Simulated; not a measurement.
# Ta6Al2C4GaHGeCa, RPBE: a self-consistent calculation at fixed positions

Program: an electronic-structure code (development build), plane waves with its own PAW datasets. The cell is a stack of two films. It was generated, and needn't be a real material.

## Input

Lengths are in Å, energies in eV and positions fractional. Keys for the starting density, mixing and convergence are left out.

```yaml
crystal:
  lattice:
    - [3.68366, 0.077551, -0.038574]
    - [1.774666, -3.148679, -0.089688]
    - [-0.227069, 0.478525, 21.405629]
  atoms:
    - { symbol: Ta, position: [0.88027, 0.392958, 0.155088] }
    - { symbol: Ta, position: [0.143453, 0.754384, 0.492457] }
    - { symbol: Ta, position: [0.779443, 0.488852, 0.314067] }
    - { symbol: Ta, position: [0.241705, 0.659946, 0.627636] }
    - { symbol: Ta, position: [0.517705, 0.032291, 0.388215] }
    - { symbol: Ta, position: [0.482528, 0.107637, 0.063728] }
    - { symbol: Al, position: [0.53247, 0.966531, 0.54814] }
    - { symbol: Al, position: [0.528607, 0.132623, 0.230337] }
    - { symbol: C, position: [0.23733, 0.698853, 0.12324] }
    - { symbol: C, position: [0.789657, 0.399862, 0.420359] }
    - { symbol: C, position: [0.145576, 0.722257, 0.344746] }
    - { symbol: C, position: [0.837766, 0.409021, 0.033231] }
    - { symbol: Ga, position: [0.190544, 0.657485, 0.920654] }
    - { symbol: H, position: [0.088771, 0.653553, 0.720292] }
    - { symbol: Ge, position: [0.825253, 0.326, 0.87477] }
    - { symbol: Ca, position: [0.406236, 0.107119, 0.751905] }
kpoints:
  mp_grid: { grid: [6, 6, 1], shift: [0.0, 0.5, 0.5] }
magnetization:
  spin_polarized: false
scf:
  occupations: { method: gaussian, width: 0.0192 }
  lower_state_search: "off"
hamiltonian:
  pseudopotentials: { kind: paw }
  xc: rpbe
basis:
  ecutwfc: 420
```

## Result

- Free energy: -71673.6222 eV per cell, -4479.6014 eV per atom (its zero depends on the PAW datasets)
- Energy extrapolated to zero smearing: -71673.6216 eV per cell
- Valence electrons: 138
- k-points at the start of the run: 18
- Spin: not polarised

Electrons near each atom are the smooth valence density's integral over a sphere (radii in Å: Ta 1.40, Al 1.40, C 1.06, Ga 1.40, H 0.66, Ge 1.40, Ca 1.40). The spheres may overlap, only waves up to 11 Å⁻¹ are summed, and the values aren't ionic charges.

| Atom | Electrons |
|---|---|
| Ta 1 | 11.51 |
| Ta 2 | 11.38 |
| Ta 3 | 11.99 |
| Ta 4 | 10.93 |
| Ta 5 | 11.96 |
| Ta 6 | 11.31 |
| Al 7 | 3.00 |
| Al 8 | 2.38 |
| C 9 | 3.83 |
| C 10 | 3.85 |
| C 11 | 4.01 |
| C 12 | 3.68 |
| Ga 13 | 12.16 |
| H 14 | 0.71 |
| Ge 15 | 13.15 |
| Ca 16 | 8.52 |

Long-wave Fourier components of the smooth valence density, as its integral over the cell times exp(-iG·r), in electrons:

| h k l | d, Å | Re | Im |
|---|---|---|---|
| 0 0 1 | 21.386 | 2.13 | -11.0 |
| 0 0 2 | 10.693 | 9.65 | 12.8 |
| 0 0 3 | 7.129 | 0.06 | -6.31 |
| 0 0 4 | 5.346 | -29.0 | 0.16 |
| 0 0 5 | 4.277 | -19.9 | 5.74 |
| 0 0 6 | 3.564 | -5.11 | -5.68 |
| 1 0 0 | 3.247 | 3.32 | -3.77 |
| 1 0 1 | 3.212 | 18.8 | 7.90 |
| 1 0 -1 | 3.209 | -11.8 | 6.02 |
| 0 1 0 | 3.183 | -13.6 | -0.12 |
| 0 1 -1 | 3.169 | -4.50 | -18.3 |
| 1 1 0 | 3.129 | 6.21 | -0.69 |
| 0 1 1 | 3.128 | -9.54 | -13.3 |
| 1 1 -1 | 3.114 | 9.21 | -15.3 |

This state isn't known to be the ground state.
